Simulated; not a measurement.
# BaP2Na2, PBE: a self-consistent calculation at fixed positions

Program: an electronic-structure code (development build), plane waves with its own PAW datasets. The cell is a known structure type with other elements put in, then strained and with its atoms displaced. It was generated, and needn't be a real material.

## Input

Lengths are in Å, energies in eV and positions fractional. Keys for the starting density, mixing and convergence are left out.

```yaml
crystal:
  lattice:
    - [-0.052856, 4.194329, -0.037158]
    - [4.111393, -0.052856, 0.03855]
    - [1.965827, 2.131887, -6.841322]
  atoms:
    - { symbol: Ba, position: [0.992682, 0.012981, 0.99377] }
    - { symbol: P, position: [0.352331, 0.354045, 0.276998] }
    - { symbol: P, position: [0.64235, 0.646349, 0.711241] }
    - { symbol: Na, position: [0.763283, 0.243641, 0.500861] }
    - { symbol: Na, position: [0.247105, 0.761968, 0.503467] }
kpoints:
  mp_grid: { grid: [5, 5, 3], shift: [0.5, 0.5, 0.5] }
magnetization:
  spin_polarized: false
scf:
  occupations: { method: fermi_dirac }
  lower_state_search: "off"
hamiltonian:
  pseudopotentials: { kind: paw }
  xc: pbe
basis:
  ecutwfc: 420
```

## Result

- Free energy: -10434.0831 eV per cell, -2086.8166 eV per atom (its zero depends on the PAW datasets)
- Energy extrapolated to zero smearing: -10433.9889 eV per cell
- Valence electrons: 38
- k-points at the start of the run: 38
- Spin: not polarised

Electrons near each atom are the smooth valence density's integral over a sphere (radii in Å: Ba 1.40, P 1.39, Na 1.40). The spheres may overlap, only waves up to 11 Å⁻¹ are summed, and the values aren't ionic charges.

| Atom | Electrons |
|---|---|
| Ba 1 | 7.34 |
| P 2 | 4.31 |
| P 3 | 4.36 |
| Na 4 | 8.70 |
| Na 5 | 8.69 |

Long-wave Fourier components of the smooth valence density, as its integral over the cell times exp(-iG·r), in electrons:

| h k l | d, Å | Re | Im |
|---|---|---|---|
| 0 0 1 | 6.840 | -10.6 | 0.47 |
| 1 0 1 | 4.029 | 0.70 | 0.25 |
| 1 0 0 | 3.989 | 2.29 | 0.17 |
| 0 1 0 | 3.956 | 2.38 | -0.42 |
| 0 1 1 | 3.916 | 0.31 | -0.34 |
| 0 0 2 | 3.420 | 13.9 | -0.38 |
| 1 0 2 | 3.114 | 7.54 | 0.74 |
| 0 1 -1 | 3.081 | 6.40 | -0.56 |
| 1 0 -1 | 3.060 | 6.16 | -0.02 |
| 0 1 2 | 3.026 | 7.69 | 0.18 |
| 1 -1 0 | 2.973 | -6.40 | 0.68 |
| 1 1 1 | 2.899 | -6.68 | 1.02 |
| 1 -1 1 | 2.752 | 15.0 | 0.08 |
| 1 -1 -1 | 2.701 | 14.9 | 0.23 |

This state isn't known to be the ground state.
